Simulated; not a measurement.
# Si3Ho2, PBE: a self-consistent calculation at fixed positions

Program: an electronic-structure code (development build), plane waves with its own PAW datasets. The cell is a crystal's, with a point defect. It was generated, and needn't be a real material.

## Input

Lengths are in Å, energies in eV and positions fractional. Keys for the starting density, mixing and convergence are left out.

```yaml
crystal:
  lattice:
    - [5.882529, 3.432657, 0.143756]
    - [-1.826942, 3.200734, 0.005953]
    - [0.074156, 0.050212, 3.978942]
  atoms:
    - { symbol: Si, position: [0.168748, 0.496062, 0.515427] }
    - { symbol: Si, position: [0.708241, 0.99507, 0.503216] }
    - { symbol: Si, position: [0.809798, 0.488193, 0.557813] }
    - { symbol: Ho, position: [0.994966, 0.93467, 0.931196] }
    - { symbol: Ho, position: [0.523412, 0.451917, 0.962063] }
kpoints:
  mp_grid: { grid: [3, 5, 5], shift: [0.0, 0.0, 0.0] }
magnetization:
  spin_polarized: false
scf:
  occupations: { method: fermi_dirac }
  lower_state_search: "off"
hamiltonian:
  pseudopotentials: { kind: paw }
  xc: pbe
basis:
  ecutwfc: 420
```

## Result

- Free energy: -24540.5719 eV per cell, -4908.1144 eV per atom (its zero depends on the PAW datasets)
- Energy extrapolated to zero smearing: -24539.9489 eV per cell
- Valence electrons: 54
- k-points at the start of the run: 38
- Spin: not polarised

Electrons near each atom are the smooth valence density's integral over a sphere (radii in Å: Si 1.40, Ho 1.40). The spheres may overlap, only waves up to 11 Å⁻¹ are summed, and the values aren't ionic charges.

| Atom | Electrons |
|---|---|
| Si 1 | 3.30 |
| Si 2 | 4.26 |
| Si 3 | 4.46 |
| Ho 4 | 19.25 |
| Ho 5 | 19.11 |

Long-wave Fourier components of the smooth valence density, as its integral over the cell times exp(-iG·r), in electrons:

| h k l | d, Å | Re | Im |
|---|---|---|---|
| 1 0 0 | 6.806 | 2.13 | 6.67 |
| 0 0 1 | 3.976 | 24.1 | 11.5 |
| 0 1 0 | 3.685 | -2.32 | 1.46 |
| 1 0 1 | 3.500 | -2.86 | 4.14 |
| 2 0 0 | 3.403 | 25.4 | -4.43 |
| 1 0 -1 | 3.370 | -0.35 | -1.90 |
| 1 1 0 | 3.253 | 25.6 | 9.61 |
| 1 -1 0 | 3.228 | 24.5 | -10.2 |
| 0 1 1 | 2.707 | -1.89 | 2.50 |
| 0 1 -1 | 2.699 | 0.52 | -0.65 |
| 2 0 1 | 2.643 | 24.6 | 5.32 |
| 1 1 1 | 2.547 | 19.5 | 13.2 |
| 2 0 -1 | 2.531 | 22.6 | -9.86 |
| 1 -1 1 | 2.529 | 24.3 | -2.43 |

This state isn't known to be the ground state.
